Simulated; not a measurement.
# LaHg, ωPBEh: a self-consistent calculation at fixed positions

Program: an electronic-structure code (development build), plane waves with its own PAW datasets. The cell is a known structure type with other elements put in, then strained and with its atoms displaced. It was generated, and needn't be a real material.

## Input

Lengths are in Å, energies in eV and positions fractional. Keys for the starting density, mixing and convergence are left out.

```yaml
crystal:
  lattice:
    - [3.872359, 0.019868, 0.017672]
    - [0.019868, 3.914606, 0.081609]
    - [0.017672, 0.081609, 3.927748]
  atoms:
    - { symbol: La, position: [0.547697, 0.492019, 0.452766] }
    - { symbol: Hg, position: [0.968375, 0.056692, 0.066649] }
kpoints:
  mp_grid: { grid: [3, 3, 3], shift: [0, 0, 0] }
magnetization:
  spin_polarized: false
scf:
  occupations: { method: fermi_dirac, width: 0.076 }
hamiltonian:
  pseudopotentials: { kind: paw }
  xc: wpbeh
basis:
  ecutwfc: 420
```

## Result

The hybrid ran on the mesh above. Its free energy and density were then corrected to a 5×5×5 mesh, by adding the change that a PBE run showed between the two meshes.

- Free energy: -20055.6315 eV per cell, -10027.8158 eV per atom (its zero depends on the PAW datasets)
- Valence electrons: 31
- k-points at the start of the run: 14
- Spin: not polarised

Electrons near each atom are the smooth valence density's integral over a sphere (radii in Å: La 1.40, Hg 1.40). The spheres may overlap, only waves up to 11 Å⁻¹ are summed, and the values aren't ionic charges.

| Atom | Electrons |
|---|---|
| La 1 | 8.20 |
| Hg 2 | 18.72 |

Long-wave Fourier components of the smooth valence density, as its integral over the cell times exp(-iG·r), in electrons:

| h k l | d, Å | Re | Im |
|---|---|---|---|
| 0 0 1 | 3.925 | 8.25 | -7.83 |
| 0 1 0 | 3.912 | 8.34 | -5.55 |
| 1 0 0 | 3.872 | 9.23 | 4.65 |
| 0 1 1 | 2.830 | 11.8 | -7.12 |
| 1 0 1 | 2.769 | 14.7 | -2.54 |
| 1 1 0 | 2.766 | 14.7 | -2.64 |
| 1 0 -1 | 2.745 | 12.1 | 4.83 |
| 1 -1 0 | 2.738 | 12.9 | 4.93 |
| 0 1 -1 | 2.715 | 14.5 | -0.08 |
| 1 1 1 | 2.300 | 5.57 | -5.23 |
| 1 -1 -1 | 2.270 | 3.36 | 8.98 |
| 1 1 -1 | 2.224 | 6.89 | 3.42 |
| 1 -1 1 | 2.222 | 6.82 | 1.33 |
| 0 0 2 | 1.962 | 6.05 | -4.85 |

This state isn't known to be the ground state.
